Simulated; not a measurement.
# Au8In4K4Pt4S6, r2SCAN: a self-consistent calculation at fixed positions

Program: an electronic-structure code (development build), plane waves with its own PAW datasets. The cell is a stack of two films. It was generated, and needn't be a real material.

## Input

Lengths are in Å, energies in eV and positions fractional. Keys for the starting density, mixing and convergence are left out.

```yaml
crystal:
  lattice:
    - [7.598332, 0.051368, -0.037534]
    - [-3.136553, -7.066166, 0.073445]
    - [-0.066208, -0.107896, 12.606021]
  atoms:
    - { symbol: Au, position: [0.586585, 0.95732, 0.475176] }
    - { symbol: Au, position: [0.491039, 0.397838, 0.20827] }
    - { symbol: Au, position: [0.14509, 0.824763, 0.299907] }
    - { symbol: Au, position: [0.643455, 0.847552, 0.046926] }
    - { symbol: Au, position: [0.550535, 0.057136, 0.222705] }
    - { symbol: Au, position: [0.036388, 0.013802, 0.477896] }
    - { symbol: Au, position: [0.374576, 0.559839, 0.37112] }
    - { symbol: Au, position: [0.896172, 0.615076, 0.125844] }
    - { symbol: In, position: [0.725696, 0.776921, 0.288166] }
    - { symbol: In, position: [0.682329, 0.278508, 0.027432] }
    - { symbol: In, position: [0.280067, 0.623848, 0.152607] }
    - { symbol: In, position: [0.340355, 0.169322, 0.372429] }
    - { symbol: K, position: [0.155334, 0.097819, 0.077763] }
    - { symbol: K, position: [0.901827, 0.340015, 0.344331] }
    - { symbol: Pt, position: [0.902246, 0.639063, 0.577911] }
    - { symbol: Pt, position: [0.216316, 0.761687, 0.788779] }
    - { symbol: Pt, position: [0.376709, 0.629507, 0.559796] }
    - { symbol: S, position: [0.391753, 0.626756, 0.896417] }
    - { symbol: S, position: [0.889058, 0.668633, 0.893333] }
    - { symbol: S, position: [0.582897, 0.529296, 0.677067] }
    - { symbol: S, position: [0.010289, 0.868392, 0.69949] }
    - { symbol: S, position: [0.843813, 0.05301, 0.919026] }
    - { symbol: S, position: [0.529933, 0.900276, 0.686529] }
    - { symbol: K, position: [0.441965, 0.252183, 0.869362] }
    - { symbol: K, position: [0.984475, 0.300137, 0.700342] }
    - { symbol: Pt, position: [0.735828, 0.801157, 0.791798] }
kpoints:
  mp_grid: { grid: [3, 3, 2], shift: [0.5, 0.5, 0.0] }
magnetization:
  spin_polarized: false
scf:
  occupations: { method: cold, width: 0.081 }
  lower_state_search: "off"
hamiltonian:
  pseudopotentials: { kind: paw }
  xc: r2scan
basis:
  ecutwfc: 500
```

## Result

- Free energy: -189508.8551 eV per cell, -7288.8021 eV per atom (its zero depends on the PAW datasets)
- Energy extrapolated to zero smearing: -189508.8538 eV per cell
- Valence electrons: 348
- k-points at the start of the run: 10
- Spin: not polarised

Electrons near each atom are the smooth valence density's integral over a sphere (radii in Å: Au 1.40, In 1.40, K 1.40, Pt 1.40, S 1.32). The spheres may overlap, only waves up to 11 Å⁻¹ are summed, and the values aren't ionic charges.

| Atom | Electrons |
|---|---|
| Au 1 | 17.75 |
| Au 2 | 17.90 |
| Au 3 | 17.82 |
| Au 4 | 17.84 |
| Au 5 | 17.80 |
| Au 6 | 17.80 |
| Au 7 | 17.98 |
| Au 8 | 17.79 |
| In 9 | 11.34 |
| In 10 | 11.41 |
| In 11 | 11.35 |
| In 12 | 11.57 |
| K 13 | 7.85 |
| K 14 | 7.85 |
| Pt 15 | 16.88 |
| Pt 16 | 16.94 |
| Pt 17 | 16.97 |
| S 18 | 5.24 |
| S 19 | 5.36 |
| S 20 | 5.26 |
| S 21 | 5.64 |
| S 22 | 5.43 |
| S 23 | 5.32 |
| K 24 | 7.90 |
| K 25 | 7.82 |
| Pt 26 | 17.31 |

Long-wave Fourier components of the smooth valence density, as its integral over the cell times exp(-iG·r), in electrons:

| h k l | d, Å | Re | Im |
|---|---|---|---|
| 0 0 1 | 12.604 | -18.0 | -46.9 |
| 0 1 0 | 7.044 | 7.84 | 76.2 |
| 1 0 0 | 6.924 | -31.7 | 10.2 |
| 1 -1 0 | 6.438 | 8.27 | 1.42 |
| 0 0 2 | 6.302 | -20.2 | -3.12 |
| 0 1 1 | 6.193 | -29.3 | -10.9 |
| 0 1 -1 | 6.106 | 14.4 | -11.7 |
| 1 0 -1 | 6.075 | 3.13 | 1.42 |
| 1 0 1 | 6.062 | -20.0 | 59.5 |
| 1 -1 -1 | 5.775 | 8.08 | -18.7 |
| 1 -1 1 | 5.693 | -24.4 | -11.8 |
| 0 1 2 | 4.736 | 25.7 | 13.5 |
| 1 0 -2 | 4.666 | -16.9 | 23.8 |
| 0 1 -2 | 4.658 | 4.88 | -41.9 |

This state isn't known to be the ground state.
